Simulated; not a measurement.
# Be2O2, r2SCAN: a self-consistent calculation at fixed positions

Program: an electronic-structure code (development build), plane waves with its own PAW datasets. The cell matches entry 9008861 of the Crystallography Open Database, at 0.984 times its volume per atom.

## Input

Lengths are in Å, energies in eV and positions fractional. Keys for the starting density, mixing and convergence are left out.

```yaml
crystal:
  lattice:
    - [2.683328, 0.0, 0.0]
    - [-1.341664, 2.323834, 0.0]
    - [0.0, 0.0, 4.356181]
  atoms:
    - { symbol: Be, position: [0.33333, 0.66667, 0.0] }
    - { symbol: Be, position: [0.66666, 0.33333, 0.5] }
    - { symbol: O, position: [0.33333, 0.66667, 0.378] }
    - { symbol: O, position: [0.66666, 0.33333, 0.878] }
kpoints:
  mp_grid: { grid: [8, 8, 4], shift: [0.0, 0.0, 0.5] }
magnetization:
  spin_polarized: false
scf:
  occupations: { method: gaussian, width: 0.239 }
  lower_state_search: "off"
hamiltonian:
  pseudopotentials: { kind: paw }
  xc: r2scan
basis:
  ecutwfc: 500
```

## Result

- Free energy: -1330.5502 eV per cell, -332.6375 eV per atom (its zero depends on the PAW datasets)
- Energy extrapolated to zero smearing: -1330.5502 eV per cell
- Valence electrons: 16
- k-points at the start of the run: 20
- Spin: not polarised

Electrons near each atom are the smooth valence density's integral over a sphere (radii in Å: Be 1.31, O 0.95). The spheres may overlap, only waves up to 11 Å⁻¹ are summed, and the values aren't ionic charges.

| Atom | Electrons |
|---|---|
| Be 1 | 4.54 |
| Be 2 | 4.54 |
| O 3 | 5.99 |
| O 4 | 5.99 |

Long-wave Fourier components of the smooth valence density, as its integral over the cell times exp(-iG·r), in electrons:

| h k l | d, Å | Re | Im |
|---|---|---|---|
| 0 1 0 | 2.324 | -3.98 | 0.00 |
| 1 0 0 | 2.324 | -3.98 | 0.00 |
| 1 -1 0 | 2.324 | -3.98 | 0.00 |
| 0 0 2 | 2.178 | 0.61 | 6.97 |
| 0 1 1 | 2.050 | 3.88 | -3.81 |
| 0 1 -1 | 2.050 | -3.88 | -3.81 |
| 1 0 1 | 2.050 | -3.88 | 3.81 |
| 1 0 -1 | 2.050 | 3.88 | 3.81 |
| 1 -1 1 | 2.050 | 3.88 | -3.81 |
| 1 -1 -1 | 2.050 | -3.88 | -3.81 |
| 0 1 2 | 1.589 | -0.08 | -2.06 |
| 0 1 -2 | 1.589 | -0.08 | 2.06 |
| 1 0 2 | 1.589 | -0.08 | -2.06 |
| 1 0 -2 | 1.589 | -0.08 | 2.06 |

This state isn't known to be the ground state.
